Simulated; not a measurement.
# KSi3Ag, a composed functional: a self-consistent calculation at fixed positions

Program: an electronic-structure code (development build), plane waves with its own PAW datasets. The cell is a slab in vacuum. It was generated, and needn't be a real material.

## Input

Lengths are in Å, energies in eV and positions fractional. Keys for the starting density, mixing and convergence are left out.

```yaml
crystal:
  lattice:
    - [6.569782, 0.0, 0.0]
    - [3.325328, 5.659221, 0.0]
    - [0.0, 0.0, 15.665278]
  atoms:
    - { symbol: K, position: [0.485641, 0.754449, 0.055412] }
    - { symbol: Si, position: [0.868423, 0.514227, 0.157015] }
    - { symbol: Si, position: [0.388311, 0.508039, 0.158068] }
    - { symbol: Ag, position: [0.88214, 0.00536, 0.055068] }
    - { symbol: Si, position: [0.270078, 0.211986, 0.058637] }
kpoints:
  mp_grid: { grid: [3, 3, 1], shift: [0.5, 0.0, 0.0] }
magnetization:
  spin_polarized: false
scf:
  occupations: { method: fermi_dirac }
  lower_state_search: "off"
hamiltonian:
  pseudopotentials: { kind: paw }
  xc: { exchange: { b88: 0.8, rpw86: 0.2 }, correlation: vwn5 }
basis:
  ecutwfc: 420
```

## Result

- Free energy: -11191.8188 eV per cell, -2238.3638 eV per atom (its zero depends on the PAW datasets)
- Energy extrapolated to zero smearing: -11191.7776 eV per cell
- Valence electrons: 40
- k-points at the start of the run: 5
- Spin: not polarised

Electrons near each atom are the smooth valence density's integral over a sphere (radii in Å: K 1.40, Si 1.40, Ag 1.40). The spheres may overlap, only waves up to 11 Å⁻¹ are summed, and the values aren't ionic charges.

| Atom | Electrons |
|---|---|
| K 1 | 8.06 |
| Si 2 | 2.75 |
| Si 3 | 2.76 |
| Ag 4 | 17.81 |
| Si 5 | 2.86 |

Long-wave Fourier components of the smooth valence density, as its integral over the cell times exp(-iG·r), in electrons:

| h k l | d, Å | Re | Im |
|---|---|---|---|
| 0 0 1 | 15.665 | 33.5 | -17.1 |
| 0 0 2 | 7.833 | 19.6 | -24.8 |
| 1 1 0 | 5.700 | 10.5 | 3.18 |
| 1 0 0 | 5.664 | 4.60 | 8.08 |
| 0 1 0 | 5.659 | 12.1 | 4.33 |
| 1 1 1 | 5.356 | 10.7 | -0.53 |
| 1 1 -1 | 5.356 | 8.83 | 6.67 |
| 1 0 1 | 5.327 | 7.23 | 6.11 |
| 1 0 -1 | 5.327 | 1.61 | 8.89 |
| 0 1 1 | 5.323 | 15.1 | 2.37 |
| 0 1 -1 | 5.323 | 11.7 | 5.35 |
| 0 0 3 | 5.222 | 8.03 | -23.6 |
| 1 1 2 | 4.609 | 9.65 | -3.86 |
| 1 1 -2 | 4.609 | 5.80 | 9.17 |

This state isn't known to be the ground state.
